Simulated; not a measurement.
# SeI2O2, r2SCAN with spin-orbit coupling: a self-consistent calculation at fixed positions

Program: an electronic-structure code (development build), plane waves with its own PAW datasets. The cell is a known structure type with other elements put in, then strained and with its atoms displaced. It was generated, and needn't be a real material.

## Input

Lengths are in Å, energies in eV and positions fractional. Keys for the starting density, mixing and convergence are left out.

```yaml
crystal:
  lattice:
    - [0.002451, 4.118287, -0.005276]
    - [4.088805, 0.002451, -0.003628]
    - [2.051322, 2.06865, -6.461173]
  atoms:
    - { symbol: Se, position: [0.003311, 1.8e-05, 0.995863] }
    - { symbol: I, position: [0.343651, 0.352992, 0.293182] }
    - { symbol: I, position: [0.639522, 0.648983, 0.706695] }
    - { symbol: O, position: [0.493847, 0.989906, 0.002684] }
    - { symbol: O, position: [0.993576, 0.49898, 0.003298] }
kpoints:
  mp_grid: { grid: [5, 5, 3], shift: [0.5, 0.5, 0.5] }
magnetization:
  noncollinear: true
  spin_orbit: true
scf:
  occupations: { method: methfessel_paxton, width: 0.043 }
hamiltonian:
  pseudopotentials: { kind: paw_fr }
  xc: r2scan
basis:
  ecutwfc: 500
```

## Result

- Free energy: -21635.6393 eV per cell, -4327.1279 eV per atom (its zero depends on the PAW datasets)
- Energy extrapolated to zero smearing: -21635.6392 eV per cell
- Valence electrons: 62
- k-points at the start of the run: 38
- Spin: spinor wavefunctions, with every site's spin moment under 0.01 μB

Electrons near each atom are the smooth valence density's integral over a sphere (radii in Å: Se 1.40, I 1.40, O 0.95). The spheres may overlap, only waves up to 11 Å⁻¹ are summed, and the values aren't ionic charges.

| Atom | Electrons |
|---|---|
| Se 1 | 14.97 |
| I 2 | 14.85 |
| I 3 | 14.87 |
| O 4 | 5.53 |
| O 5 | 5.54 |

Long-wave Fourier components of the smooth valence density, as its integral over the cell times exp(-iG·r), in electrons:

| h k l | d, Å | Re | Im |
|---|---|---|---|
| 0 0 1 | 6.457 | 17.5 | 0.16 |
| 1 0 1 | 3.926 | -2.51 | -0.74 |
| 1 0 0 | 3.921 | -2.20 | -1.00 |
| 0 1 1 | 3.900 | -2.53 | 0.69 |
| 0 1 0 | 3.896 | -2.20 | 0.37 |
| 0 0 2 | 3.228 | 1.88 | 0.21 |
| 1 0 2 | 2.979 | 29.0 | 1.30 |
| 1 0 -1 | 2.972 | 29.1 | 0.51 |
| 0 1 2 | 2.967 | 29.0 | 0.72 |
| 0 1 -1 | 2.962 | 29.1 | -0.17 |
| 1 1 1 | 2.903 | 21.3 | 0.49 |
| 1 -1 0 | 2.900 | 21.3 | 0.90 |
| 1 1 2 | 2.651 | -2.67 | -0.19 |
| 1 -1 1 | 2.646 | -2.96 | -0.12 |

A later search on this cell and these settings reached a state 6.6 meV per atom lower, so the state above isn't the ground state.
